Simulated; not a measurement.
# N2Ag2O2C2, a composed functional: a self-consistent calculation at fixed positions

Program: an electronic-structure code (development build), plane waves with its own PAW datasets. The cell is strained, with displaced atoms. It was generated, and needn't be a real material.

## Input

Lengths are in Å, energies in eV and positions fractional. Keys for the starting density, mixing and convergence are left out.

```yaml
crystal:
  lattice:
    - [5.481232, 0.032858, -0.000628]
    - [0.038256, 6.266272, 0.011287]
    - [-0.000392, 0.006051, 3.371903]
  atoms:
    - { symbol: "N", position: [0.784747, 0.248858, 0.219887] }
    - { symbol: "N", position: [0.217133, 0.754051, 0.780049] }
    - { symbol: Ag, position: [0.998337, 0.00106, 0.004996] }
    - { symbol: Ag, position: [0.004717, 0.503824, 0.002326] }
    - { symbol: O, position: [0.378599, 0.246482, 0.451323] }
    - { symbol: O, position: [0.613693, 0.747979, 0.56409] }
    - { symbol: C, position: [0.579825, 0.255948, 0.347851] }
    - { symbol: C, position: [0.424405, 0.745617, 0.686354] }
kpoints:
  mp_grid: { grid: [2, 2, 4], shift: [0, 0, 0] }
magnetization:
  spin_polarized: false
scf:
  occupations: { method: fermi_dirac }
hamiltonian:
  pseudopotentials: { kind: paw }
  xc:
    exchange: pbe
    correlation: pbe
    exx: { coeff: 0.39, omega: 0.301 }
basis:
  ecutwfc: 420
```

## Result

The hybrid ran on the mesh above. Its free energy and density were then corrected to a 4×3×5 mesh, by adding the change that a PBE run showed between the two meshes.

- Free energy: -17591.4357 eV per cell, -2198.9295 eV per atom (its zero depends on the PAW datasets)
- Valence electrons: 68
- k-points at the start of the run: 12
- Spin: not polarised

Electrons near each atom are the smooth valence density's integral over a sphere (radii in Å: N 1.02, Ag 1.40, O 0.95, C 1.06). The spheres may overlap, only waves up to 11 Å⁻¹ are summed, and the values aren't ionic charges.

| Atom | Electrons |
|---|---|
| N 1 | 5.45 |
| N 2 | 5.52 |
| Ag 3 | 18.13 |
| Ag 4 | 18.08 |
| O 5 | 6.08 |
| O 6 | 6.17 |
| C 7 | 5.72 |
| C 8 | 6.05 |

Long-wave Fourier components of the smooth valence density, as its integral over the cell times exp(-iG·r), in electrons:

| h k l | d, Å | Re | Im |
|---|---|---|---|
| 0 1 0 | 6.266 | 0.00 | 0.30 |
| 1 0 0 | 5.481 | 21.3 | -0.47 |
| 1 1 0 | 4.150 | 3.94 | 0.41 |
| 1 -1 0 | 4.101 | -3.62 | 0.38 |
| 0 0 1 | 3.372 | 17.5 | 0.06 |
| 0 2 0 | 3.133 | 5.45 | -0.95 |
| 0 1 1 | 2.974 | -13.3 | 0.53 |
| 0 1 -1 | 2.965 | 13.3 | 0.91 |
| 1 0 -1 | 2.872 | 26.4 | 0.95 |
| 1 0 1 | 2.872 | 38.4 | -1.34 |
| 2 0 0 | 2.740 | 20.5 | -0.39 |
| 1 2 0 | 2.734 | 31.9 | -0.62 |
| 1 -2 0 | 2.706 | 31.5 | 0.41 |
| 1 1 1 | 2.620 | 8.98 | 0.23 |

This state isn't known to be the ground state.
